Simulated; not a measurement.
# Sb2Eu2Au2, a composed functional: a self-consistent calculation at fixed positions

Program: an electronic-structure code (development build), plane waves with its own PAW datasets. The cell is a known structure type with other elements put in, at an estimated volume. It was generated, and needn't be a real material.

## Input

Lengths are in Å, energies in eV and positions fractional. Keys for the starting density, mixing and convergence are left out.

```yaml
crystal:
  lattice:
    - [4.50814017, 0.0, 0.0]
    - [-2.25407009, 3.90416573, 0.0]
    - [0.0, 0.0, 8.63163009]
  atoms:
    - { symbol: Sb, position: [0.3333, 0.6667, 0.25] }
    - { symbol: Sb, position: [0.6666, 0.3333, 0.75] }
    - { symbol: Eu, position: [0.0, 0.0, 0.0], spin: 7.0 }
    - { symbol: Eu, position: [0.0, 0.0, 0.5], spin: 7.0 }
    - { symbol: Au, position: [0.3333, 0.6667, 0.75] }
    - { symbol: Au, position: [0.6666, 0.3333, 0.25] }
kpoints:
  mp_grid: { grid: [3, 3, 1], shift: [0, 0, 0] }
magnetization:
  spin_polarized: true
scf:
  occupations: { method: fermi_dirac }
hamiltonian:
  pseudopotentials: { kind: paw }
  xc:
    exchange: pbe
    correlation: pbe
    exx: { coeff: 0.446, omega: 0.226 }
basis:
  ecutwfc: 420
```

## Result

The hybrid ran on the mesh above. Its free energy and density were then corrected to a 5×5×2 mesh, by adding the change that a PBE run showed between the two meshes.

- Free energy: -56840.8051 eV per cell, -9473.4675 eV per atom (its zero depends on the PAW datasets)
- Valence electrons: 102
- k-points at the start of the run: 4
- Spin: collinear
- Total spin moment of the cell: about 13.8 μB

Electrons near each atom are the smooth valence density's integral over a sphere (radii in Å: Sb 1.40, Eu 1.40, Au 1.40). The spheres may overlap, only waves up to 11 Å⁻¹ are summed, and the values aren't ionic charges. The spin moments are the program's own, from other spheres that don't overlap.

| Atom | Electrons | Spin moment, μB |
|---|---|---|
| Sb 1 | 13.40 | -0.06 |
| Sb 2 | 13.40 | -0.06 |
| Eu 3 | 14.83 | 7.00 |
| Eu 4 | 14.83 | 7.00 |
| Au 5 | 18.10 | -0.02 |
| Au 6 | 18.10 | -0.02 |

Long-wave Fourier components of the smooth valence density, as its integral over the cell times exp(-iG·r), in electrons:

| h k l | d, Å | Re | Im |
|---|---|---|---|
| 0 0 2 | 4.316 | -27.4 | 0.00 |
| 0 1 0 | 3.904 | -1.31 | 0.00 |
| 1 -1 0 | 3.904 | -1.32 | -0.01 |
| 1 0 0 | 3.904 | -1.32 | -0.01 |
| 0 1 1 | 3.557 | -5.61 | 0.00 |
| 0 1 -1 | 3.557 | 5.61 | 0.00 |
| 1 0 1 | 3.557 | 5.61 | 0.00 |
| 1 0 -1 | 3.557 | -5.61 | 0.00 |
| 1 -1 1 | 3.557 | -5.61 | 0.00 |
| 1 -1 -1 | 3.557 | 5.61 | 0.00 |
| 0 1 2 | 2.895 | 39.0 | 0.00 |
| 0 1 -2 | 2.895 | 39.0 | 0.00 |
| 1 0 2 | 2.895 | 39.0 | 0.01 |
| 1 0 -2 | 2.895 | 39.0 | 0.01 |

This state isn't known to be the ground state.
